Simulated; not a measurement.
# Cr4F12, PBE +U: a self-consistent calculation at fixed positions

Program: an electronic-structure code (development build), plane waves with its own PAW datasets. The cell matches entry 2102652 of the Crystallography Open Database, at 1.014 times its volume per atom.

## Input

Lengths are in Å, energies in eV and positions fractional. Keys for the starting density, mixing and convergence are left out.

```yaml
crystal:
  lattice:
    - [2.50459333, -1.4460268, 8.8498946]
    - [-2.50459333, 1.4460268, 4.4249473]
    - [2.50459333, 4.33808041, 0.0]
  atoms:
    - { symbol: Cr, position: [0.0, 0.0, 0.0] }
    - { symbol: Cr, position: [0.5, 0.0, 0.5] }
    - { symbol: Cr, position: [0.0, 0.5, 0.5] }
    - { symbol: Cr, position: [0.5, 0.5, 0.0] }
    - { symbol: F, position: [0.05765, 0.6347, 0.80765] }
    - { symbol: F, position: [0.55765, 0.6347, 0.30765] }
    - { symbol: F, position: [0.44235, 0.8653, 0.80765] }
    - { symbol: F, position: [0.94235, 0.8653, 0.30765] }
    - { symbol: F, position: [0.25, 0.25, 0.3847] }
    - { symbol: F, position: [0.75, 0.25, 0.8847] }
    - { symbol: F, position: [0.44235, 0.3653, 0.69235] }
    - { symbol: F, position: [0.94235, 0.3653, 0.19235] }
    - { symbol: F, position: [0.05765, 0.1347, 0.69235] }
    - { symbol: F, position: [0.55765, 0.1347, 0.19235] }
    - { symbol: F, position: [0.25, 0.75, 0.1153] }
    - { symbol: F, position: [0.75, 0.75, 0.6153] }
kpoints:
  mp_grid: { grid: [3, 5, 4], shift: [0.5, 0.5, 0.0] }
magnetization:
  spin_polarized: true
scf:
  occupations: { method: fermi_dirac }
hamiltonian:
  pseudopotentials: { kind: paw }
  xc: pbe
  hubbard: { projectors: atomic, sites: [{ species: Cr, l: d, u_eff: 5.22 }] }
basis:
  ecutwfc: 420
```

## Result

- Free energy: -23205.6201 eV per cell, -1450.3513 eV per atom (its zero depends on the PAW datasets)
- Energy extrapolated to zero smearing: -23205.6201 eV per cell
- Valence electrons: 140
- k-points at the start of the run: 31 (the crystal's symmetry wasn't imposed)
- Spin: collinear
- Total spin moment of the cell: about 12.0 μB

Electrons near each atom are the smooth valence density's integral over a sphere (radii in Å: Cr 1.40, F 0.96). The spheres may overlap, only waves up to 11 Å⁻¹ are summed, and the values aren't ionic charges. The spin moments are the program's own, from other spheres that don't overlap.

| Atom | Electrons | Spin moment, μB |
|---|---|---|
| Cr 1 | 14.18 | 2.45 |
| Cr 2 | 14.18 | 2.45 |
| Cr 3 | 14.18 | 2.45 |
| Cr 4 | 14.18 | 2.45 |
| F 5 | 6.77 | -0.01 |
| F 6 | 6.77 | -0.01 |
| F 7 | 6.77 | -0.01 |
| F 8 | 6.77 | -0.01 |
| F 9 | 6.77 | -0.01 |
| F 10 | 6.77 | -0.01 |
| F 11 | 6.77 | -0.01 |
| F 12 | 6.77 | -0.01 |
| F 13 | 6.77 | -0.01 |
| F 14 | 6.77 | -0.01 |
| F 15 | 6.77 | -0.01 |
| F 16 | 6.77 | -0.01 |

Long-wave Fourier components of the smooth valence density, as its integral over the cell times exp(-iG·r), in electrons:

| h k l | d, Å | Re | Im |
|---|---|---|---|
| 1 1 -1 | 3.631 | 52.3 | 0.00 |
| 2 0 0 | 3.631 | 52.3 | 0.00 |
| 1 1 1 | 3.631 | 52.3 | 0.00 |
| 3 1 1 | 2.636 | 23.5 | 0.00 |
| 2 2 0 | 2.636 | 23.5 | 0.00 |
| 3 1 -1 | 2.636 | 23.5 | 0.00 |
| 1 -1 1 | 2.505 | 5.55 | 0.00 |
| 0 0 2 | 2.505 | 5.55 | 0.00 |
| 1 -1 -1 | 2.505 | 5.55 | 0.00 |
| 4 2 0 | 2.212 | -23.7 | 0.00 |
| 1 2 -1 | 2.180 | -40.4 | 0.00 |
| 3 0 1 | 2.180 | 40.4 | 0.00 |
| 2 1 2 | 2.180 | -40.4 | 0.00 |
| 2 1 -2 | 2.180 | 40.4 | 0.00 |

This state isn't known to be the ground state.
